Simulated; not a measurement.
# Ca2Mo2O8, LDA with spin-orbit coupling: a self-consistent calculation at fixed positions

Program: an electronic-structure code (development build), plane waves with its own PAW datasets. The cell is strained, with displaced atoms. It was generated, and needn't be a real material.

## Input

Lengths are in Å, energies in eV and positions fractional. Keys for the starting density, mixing and convergence are left out.

```yaml
crystal:
  lattice:
    - [-2.51852849, 5.34628027, 2.60682837]
    - [2.44583356, -5.29913617, 2.51871335]
    - [2.61056393, 5.34216291, -2.50589912]
  atoms:
    - { symbol: Ca, position: [0.61977973, 0.26327618, 0.87159872] }
    - { symbol: Ca, position: [0.3848248, 0.73197152, 0.12268155] }
    - { symbol: Mo, position: [0.11658378, 0.24749776, 0.37134251] }
    - { symbol: Mo, position: [0.88518927, 0.76960663, 0.63028801] }
    - { symbol: O, position: [0.17230203, 0.12240493, 0.87004458] }
    - { symbol: O, position: [0.75252979, 0.38725062, 0.55433433] }
    - { symbol: O, position: [0.82677761, 0.89627588, 0.13954199] }
    - { symbol: O, position: [0.25604036, 0.62845884, 0.44311218] }
    - { symbol: O, position: [0.04075033, 0.32979097, 0.71580292] }
    - { symbol: O, position: [0.38167572, 0.17284144, 0.21769338] }
    - { symbol: O, position: [0.94602548, 0.65412429, 0.27462259] }
    - { symbol: O, position: [0.61128443, 0.83805715, 0.79440401] }
kpoints:
  mp_grid: { grid: [4, 5, 4], shift: [0.5, 0.5, 0.0] }
magnetization:
  noncollinear: true
  spin_orbit: true
scf:
  occupations: { method: fermi_dirac, width: 0.0278 }
hamiltonian:
  pseudopotentials: { kind: paw_fr }
  xc: lda
basis:
  ecutwfc: 420
```

## Result

- Free energy: -17683.1194 eV per cell, -1473.5933 eV per atom (its zero depends on the PAW datasets)
- Energy extrapolated to zero smearing: -17683.1194 eV per cell
- Valence electrons: 96
- k-points at the start of the run: 40
- Spin: spinor wavefunctions, with every site's spin moment under 0.01 μB

Electrons near each atom are the smooth valence density's integral over a sphere (radii in Å: Ca 1.40, Mo 1.40, O 0.95). The spheres may overlap, only waves up to 11 Å⁻¹ are summed, and the values aren't ionic charges.

| Atom | Electrons |
|---|---|
| Ca 1 | 8.67 |
| Ca 2 | 8.69 |
| Mo 3 | 15.30 |
| Mo 4 | 15.14 |
| O 5 | 6.02 |
| O 6 | 5.92 |
| O 7 | 6.04 |
| O 8 | 5.94 |
| O 9 | 5.71 |
| O 10 | 5.70 |
| O 11 | 5.71 |
| O 12 | 5.70 |

Long-wave Fourier components of the smooth valence density, as its integral over the cell times exp(-iG·r), in electrons:

| h k l | d, Å | Re | Im |
|---|---|---|---|
| 1 -1 1 | 5.343 | 2.12 | 0.20 |
| 1 0 0 | 4.655 | 11.5 | 0.34 |
| 0 0 1 | 4.601 | -6.02 | -0.20 |
| 0 1 -1 | 4.588 | 9.76 | -1.04 |
| 1 -1 0 | 4.540 | 7.80 | 1.57 |
| 1 0 -1 | 3.621 | -1.11 | 0.02 |
| 0 1 0 | 3.578 | -0.05 | -0.59 |
| 1 0 1 | 3.008 | -27.0 | 0.13 |
| 2 -1 0 | 2.998 | 26.9 | -0.38 |
| 0 1 -2 | 2.996 | -27.0 | 0.86 |
| 2 -1 1 | 2.951 | -5.63 | -0.70 |
| 1 -2 1 | 2.939 | 27.0 | 0.49 |
| 1 -1 2 | 2.936 | -8.92 | -0.30 |
| 1 -2 2 | 2.900 | -7.02 | -0.73 |

This state isn't known to be the ground state.
